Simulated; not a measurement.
# SmO6K2Re, a composed functional: a self-consistent calculation at fixed positions

Program: an electronic-structure code (development build), plane waves with its own PAW datasets. The cell is a known structure type with other elements put in, at an estimated volume. It was generated, and needn't be a real material.

## Input

Lengths are in Å, energies in eV and positions fractional. Keys for the starting density, mixing and convergence are left out.

```yaml
crystal:
  lattice:
    - [0.0, 4.21463, 4.21463]
    - [4.21463, 0.0, 4.21463]
    - [4.21463, 4.21463, 0.0]
  atoms:
    - { symbol: Sm, position: [0.5, 0.5, 0.5] }
    - { symbol: O, position: [0.75, 0.25, 0.25] }
    - { symbol: O, position: [0.25, 0.75, 0.25] }
    - { symbol: O, position: [0.25, 0.75, 0.75] }
    - { symbol: O, position: [0.75, 0.25, 0.75] }
    - { symbol: O, position: [0.25, 0.25, 0.75] }
    - { symbol: O, position: [0.75, 0.75, 0.25] }
    - { symbol: K, position: [0.25, 0.25, 0.25] }
    - { symbol: K, position: [0.75, 0.75, 0.75] }
    - { symbol: Re, position: [0.0, 0.0, 0.0] }
kpoints:
  mp_grid: { grid: [4, 4, 4], shift: [0.0, 0.0, 0.0] }
magnetization:
  spin_polarized: false
scf:
  occupations: { method: fermi_dirac }
  lower_state_search: standard
hamiltonian:
  pseudopotentials: { kind: paw }
  xc: { exchange: r2scan, correlation: pbe }
basis:
  ecutwfc: 500
```

## Result

- Free energy: -25631.5873 eV per cell, -2563.1587 eV per atom (its zero depends on the PAW datasets)
- Energy extrapolated to zero smearing: -25631.4403 eV per cell
- Valence electrons: 85
- k-points at the start of the run: 8
- Spin: not polarised

Electrons near each atom are the smooth valence density's integral over a sphere (radii in Å: Sm 1.40, O 0.95, K 1.40, Re 1.40). The spheres may overlap, only waves up to 11 Å⁻¹ are summed, and the values aren't ionic charges.

| Atom | Electrons |
|---|---|
| Sm 1 | 14.25 |
| O 2 | 5.66 |
| O 3 | 5.66 |
| O 4 | 5.66 |
| O 5 | 5.66 |
| O 6 | 5.66 |
| O 7 | 5.66 |
| K 8 | 7.85 |
| K 9 | 7.85 |
| Re 10 | 13.25 |

Long-wave Fourier components of the smooth valence density, as its integral over the cell times exp(-iG·r), in electrons:

| h k l | d, Å | Re | Im |
|---|---|---|---|
| 0 1 0 | 4.867 | -0.81 | 0.00 |
| 1 0 0 | 4.867 | -0.81 | 0.00 |
| 1 1 1 | 4.867 | -0.81 | 0.00 |
| 0 0 1 | 4.867 | -0.81 | 0.00 |
| 0 1 1 | 4.215 | 19.2 | 0.00 |
| 1 0 1 | 4.215 | 19.2 | 0.00 |
| 1 1 0 | 4.215 | 19.2 | 0.00 |
| 0 1 -1 | 2.980 | 17.4 | 0.00 |
| 1 0 -1 | 2.980 | 17.4 | 0.00 |
| 1 1 2 | 2.980 | 17.4 | 0.00 |
| 1 2 1 | 2.980 | 17.4 | 0.00 |
| 1 -1 0 | 2.980 | 17.4 | 0.00 |
| 2 1 1 | 2.980 | 17.4 | 0.00 |
| 0 2 1 | 2.542 | -0.61 | 0.00 |

This state isn't known to be the ground state.
